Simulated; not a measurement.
# K3InF6, PBE: a self-consistent calculation at fixed positions

Program: an electronic-structure code (development build), plane waves with its own PAW datasets. The cell is a crystal's, with a point defect. It was generated, and needn't be a real material. It carries a charge of -1 e.

## Input

Lengths are in Å, energies in eV and positions fractional. Keys for the starting density, mixing and convergence are left out.

```yaml
crystal:
  lattice:
    - [0.014168, 4.395838, 4.377247]
    - [4.390814, 0.036396, 4.355019]
    - [4.378045, 4.360841, 0.049165]
  atoms:
    - { symbol: K, position: [0.205596, 0.257679, 0.237069] }
    - { symbol: K, position: [0.701907, 0.818851, 0.730938] }
    - { symbol: K, position: [0.996711, 0.996716, 0.024218] }
    - { symbol: In, position: [0.517183, 0.501946, 0.487801] }
    - { symbol: F, position: [0.683785, 0.296389, 0.30638] }
    - { symbol: F, position: [0.265639, 0.74022, 0.279767] }
    - { symbol: F, position: [0.28257, 0.729021, 0.691041] }
    - { symbol: F, position: [0.69312, 0.278222, 0.722707] }
    - { symbol: F, position: [0.259321, 0.288798, 0.728167] }
    - { symbol: F, position: [0.701167, 0.681488, 0.291596] }
kpoints:
  mp_grid: { grid: [4, 4, 4], shift: [0.0, 0.0, 0.0] }
magnetization:
  spin_polarized: false
scf:
  occupations: { method: cold, width: 0.0588 }
  lower_state_search: "off"
hamiltonian:
  pseudopotentials: { kind: paw }
  xc: pbe
total_charge: -1
basis:
  ecutwfc: 420
```

## Result

- Free energy: -15054.4060 eV per cell, -1505.4406 eV per atom (its zero depends on the PAW datasets)
- Energy extrapolated to zero smearing: -15054.4041 eV per cell
- Valence electrons: 83
- k-points at the start of the run: 36
- Spin: not polarised

Electrons near each atom are the smooth valence density's integral over a sphere (radii in Å: K 1.40, In 1.40, F 0.96). The spheres may overlap, only waves up to 11 Å⁻¹ are summed, and the values aren't ionic charges.

| Atom | Electrons |
|---|---|
| K 1 | 7.85 |
| K 2 | 7.86 |
| K 3 | 8.01 |
| In 4 | 14.80 |
| F 5 | 6.94 |
| F 6 | 6.78 |
| F 7 | 6.80 |
| F 8 | 6.86 |
| F 9 | 6.76 |
| F 10 | 7.09 |

Long-wave Fourier components of the smooth valence density, as the integral over the cell of the density times exp(-iG·r), in electrons:

| h k l | d, Å | Re | Im |
|---|---|---|---|
| 1 1 1 | 5.072 | -16.6 | -1.70 |
| 1 0 0 | 5.051 | -12.5 | 0.01 |
| 0 1 0 | 5.016 | -9.20 | -0.46 |
| 0 0 1 | 4.997 | -13.0 | -1.65 |
| 0 1 1 | 4.377 | 18.0 | 1.84 |
| 1 0 1 | 4.360 | 17.7 | -5.27 |
| 1 1 0 | 4.341 | 17.7 | -2.62 |
| 2 1 1 | 3.102 | 14.1 | -0.28 |
| 1 2 1 | 3.092 | 15.0 | -3.43 |
| 1 1 2 | 3.089 | 14.6 | 1.53 |
| 1 -1 0 | 3.089 | 12.7 | 0.96 |
| 1 0 -1 | 3.073 | 14.9 | 0.20 |
| 0 1 -1 | 3.051 | 12.9 | -5.04 |
| 1 2 2 | 2.645 | 0.13 | -2.30 |

This state isn't known to be the ground state.
